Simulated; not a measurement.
# PbTiO3, a composed functional: a self-consistent calculation at fixed positions

Program: an electronic-structure code (development build), plane waves with its own PAW datasets. The cell matches entry 2107533 of the Crystallography Open Database, at 0.977 times its volume per atom.

## Input

Lengths are in Å, energies in eV and positions fractional. Keys for the starting density, mixing and convergence are left out.

```yaml
crystal:
  lattice:
    - [3.9388554, 0.0, 0.0]
    - [0.0, 3.9388554, 0.0]
    - [0.0, 0.0, 3.9388554]
  atoms:
    - { symbol: Pb, position: [0.0, 0.0, 0.0] }
    - { symbol: Ti, position: [0.5, 0.5, 0.5] }
    - { symbol: O, position: [0.0, 0.5, 0.5] }
    - { symbol: O, position: [0.5, 0.0, 0.5] }
    - { symbol: O, position: [0.5, 0.5, 0.0] }
kpoints:
  mp_grid: { grid: [5, 5, 5], shift: [0.0, 0.0, 0.0] }
magnetization:
  spin_polarized: false
scf:
  occupations: { method: fermi_dirac }
  lower_state_search: "off"
hamiltonian:
  pseudopotentials: { kind: paw }
  xc:
    exchange: { pbe: { weight: 1.0, kappa: 1.029, mu: 0.2798 } }
    correlation: pbe
basis:
  ecutwfc: 420
```

## Result

- Free energy: -16259.0470 eV per cell, -3251.8094 eV per atom (its zero depends on the PAW datasets)
- Energy extrapolated to zero smearing: -16259.0470 eV per cell
- Valence electrons: 44
- k-points at the start of the run: 10
- Spin: not polarised

Electrons near each atom are the smooth valence density's integral over a sphere (radii in Å: Pb 1.40, Ti 1.40, O 0.95). The spheres may overlap, only waves up to 11 Å⁻¹ are summed, and the values aren't ionic charges.

| Atom | Electrons |
|---|---|
| Pb 1 | 11.79 |
| Ti 2 | 11.88 |
| O 3 | 5.72 |
| O 4 | 5.72 |
| O 5 | 5.72 |

Long-wave Fourier components of the smooth valence density, as its integral over the cell times exp(-iG·r), in electrons:

| h k l | d, Å | Re | Im |
|---|---|---|---|
| 0 0 1 | 3.939 | -4.37 | 0.00 |
| 0 1 0 | 3.939 | -4.37 | 0.00 |
| 1 0 0 | 3.939 | -4.37 | 0.00 |
| 0 1 1 | 2.785 | 9.32 | 0.00 |
| 0 1 -1 | 2.785 | 9.32 | 0.00 |
| 1 0 1 | 2.785 | 9.32 | 0.00 |
| 1 0 -1 | 2.785 | 9.32 | 0.00 |
| 1 1 0 | 2.785 | 9.32 | 0.00 |
| 1 -1 0 | 2.785 | 9.32 | 0.00 |
| 1 1 1 | 2.274 | 10.5 | 0.00 |
| 1 1 -1 | 2.274 | 10.5 | 0.00 |
| 1 -1 1 | 2.274 | 10.5 | 0.00 |
| 1 -1 -1 | 2.274 | 10.5 | 0.00 |
| 0 0 2 | 1.969 | 17.8 | 0.00 |

This state isn't known to be the ground state.
